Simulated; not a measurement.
# Si2S2Hf2, a composed functional: a self-consistent calculation at fixed positions

Program: an electronic-structure code (development build), plane waves with its own PAW datasets. The cell is strained, with displaced atoms. It was generated, and needn't be a real material.

## Input

Lengths are in Å, energies in eV and positions fractional. Keys for the starting density, mixing and convergence are left out.

```yaml
crystal:
  lattice:
    - [3.435348, -0.205021, 0.085889]
    - [-0.205021, 3.648974, -0.017051]
    - [0.195201, -0.038753, 8.216532]
  atoms:
    - { symbol: Si, position: [0.000101, 0.006335, 0.004874] }
    - { symbol: Si, position: [0.540606, 0.512858, 0.991926] }
    - { symbol: S, position: [0.997522, 0.471552, 0.625248] }
    - { symbol: S, position: [0.508528, 0.037848, 0.389093] }
    - { symbol: Hf, position: [0.995399, 0.490015, 0.27625] }
    - { symbol: Hf, position: [0.522571, 0.993856, 0.730494] }
kpoints:
  mp_grid: { grid: [3, 3, 1], shift: [0, 0, 0] }
magnetization:
  spin_polarized: false
scf:
  occupations: { method: fermi_dirac }
hamiltonian:
  pseudopotentials: { kind: paw }
  xc: { preset: r2scan0, exx: 0.257 }
basis:
  ecutwfc: 500
```

## Result

The hybrid ran on the mesh above. Its free energy and density were then corrected to a 5×5×3 mesh, by adding the change that an r2SCAN run showed between the two meshes.

- Free energy: -34552.5675 eV per cell, -5758.7612 eV per atom (its zero depends on the PAW datasets)
- Valence electrons: 72
- k-points at the start of the run: 5
- Spin: not polarised

Electrons near each atom are the smooth valence density's integral over a sphere (radii in Å: Si 1.40, S 1.32, Hf 1.40). The spheres may overlap, only waves up to 11 Å⁻¹ are summed, and the values aren't ionic charges.

| Atom | Electrons |
|---|---|
| Si 1 | 3.67 |
| Si 2 | 3.66 |
| S 3 | 5.60 |
| S 4 | 5.59 |
| Hf 5 | 23.93 |
| Hf 6 | 23.99 |

Long-wave Fourier components of the smooth valence density, as the integral over the cell of the density times exp(-iG·r), in electrons:

| h k l | d, Å | Re | Im |
|---|---|---|---|
| 0 0 1 | 8.209 | -8.05 | 0.58 |
| 0 0 2 | 4.104 | -34.5 | 1.68 |
| 0 1 0 | 3.630 | 0.01 | -1.87 |
| 1 0 0 | 3.416 | 0.22 | 3.83 |
| 0 1 -1 | 3.326 | 2.59 | -31.1 |
| 0 1 1 | 3.314 | -1.32 | 33.4 |
| 1 0 1 | 3.209 | -2.53 | -31.9 |
| 1 0 -1 | 3.101 | 1.37 | 30.9 |
| 0 0 3 | 2.736 | 17.6 | -1.17 |
| 0 1 -2 | 2.726 | -0.63 | 5.19 |
| 0 1 2 | 2.712 | 0.56 | -4.56 |
| 1 0 2 | 2.690 | 0.20 | 2.14 |
| 1 -1 0 | 2.644 | -34.1 | 3.26 |
| 1 0 -2 | 2.566 | -0.40 | -7.10 |

This state isn't known to be the ground state.
